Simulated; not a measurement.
# CoSe2, PBE: a self-consistent calculation at fixed positions

Program: an electronic-structure code (development build), plane waves with its own PAW datasets. The cell is a known structure type with other elements put in, then strained and with its atoms displaced. It was generated, and needn't be a real material.

## Input

Lengths are in Å, energies in eV and positions fractional. Keys for the starting density, mixing and convergence are left out.

```yaml
crystal:
  lattice:
    - [1.811464, 3.100706, -0.027431]
    - [-1.805546, 3.097289, 0.110252]
    - [-0.228972, 0.079521, 5.790932]
  atoms:
    - { symbol: Co, position: [0.060743, 0.992576, 0.026479] }
    - { symbol: Se, position: [0.261762, 0.386997, 0.24011] }
    - { symbol: Se, position: [0.575657, 0.751177, 0.746547] }
kpoints:
  mp_grid: { grid: [6, 6, 3], shift: [0.5, 0.5, 0.5] }
magnetization:
  spin_polarized: true
scf:
  occupations: { method: fermi_dirac }
hamiltonian:
  pseudopotentials: { kind: paw }
  xc: pbe
basis:
  ecutwfc: 420
```

## Result

- Free energy: -16064.2620 eV per cell, -5354.7540 eV per atom (its zero depends on the PAW datasets)
- Energy extrapolated to zero smearing: -16064.2233 eV per cell
- Valence electrons: 49
- k-points at the start of the run: 54
- Spin: collinear, with every site's spin moment under 0.01 μB

Electrons near each atom are the smooth valence density's integral over a sphere (radii in Å: Co 1.39, Se 1.40). The spheres may overlap, only waves up to 11 Å⁻¹ are summed, and the values aren't ionic charges.

| Atom | Electrons |
|---|---|
| Co 1 | 16.77 |
| Se 2 | 15.01 |
| Se 3 | 14.79 |

Long-wave Fourier components of the smooth valence density, as the integral over the cell of the density times exp(-iG·r), in electrons:

| h k l | d, Å | Re | Im |
|---|---|---|---|
| 0 0 1 | 5.776 | 15.8 | -2.53 |
| 1 0 0 | 3.123 | 1.16 | -10.8 |
| 0 1 0 | 3.114 | 4.46 | 4.46 |
| 1 1 0 | 3.098 | 0.37 | -5.09 |
| 0 0 2 | 2.888 | -9.37 | -5.82 |
| 0 1 1 | 2.838 | -5.58 | 5.92 |
| 1 0 -1 | 2.811 | 27.0 | 5.06 |
| 1 1 1 | 2.762 | 27.5 | -3.79 |
| 1 1 -1 | 2.700 | -5.58 | -2.63 |
| 1 0 1 | 2.688 | -4.42 | -15.2 |
| 0 1 -1 | 2.653 | 27.3 | -5.65 |
| 0 1 2 | 2.208 | 16.0 | -5.10 |
| 1 0 -2 | 2.179 | 19.2 | 3.60 |
| 1 1 2 | 2.142 | 17.1 | -4.80 |

This state isn't known to be the ground state.
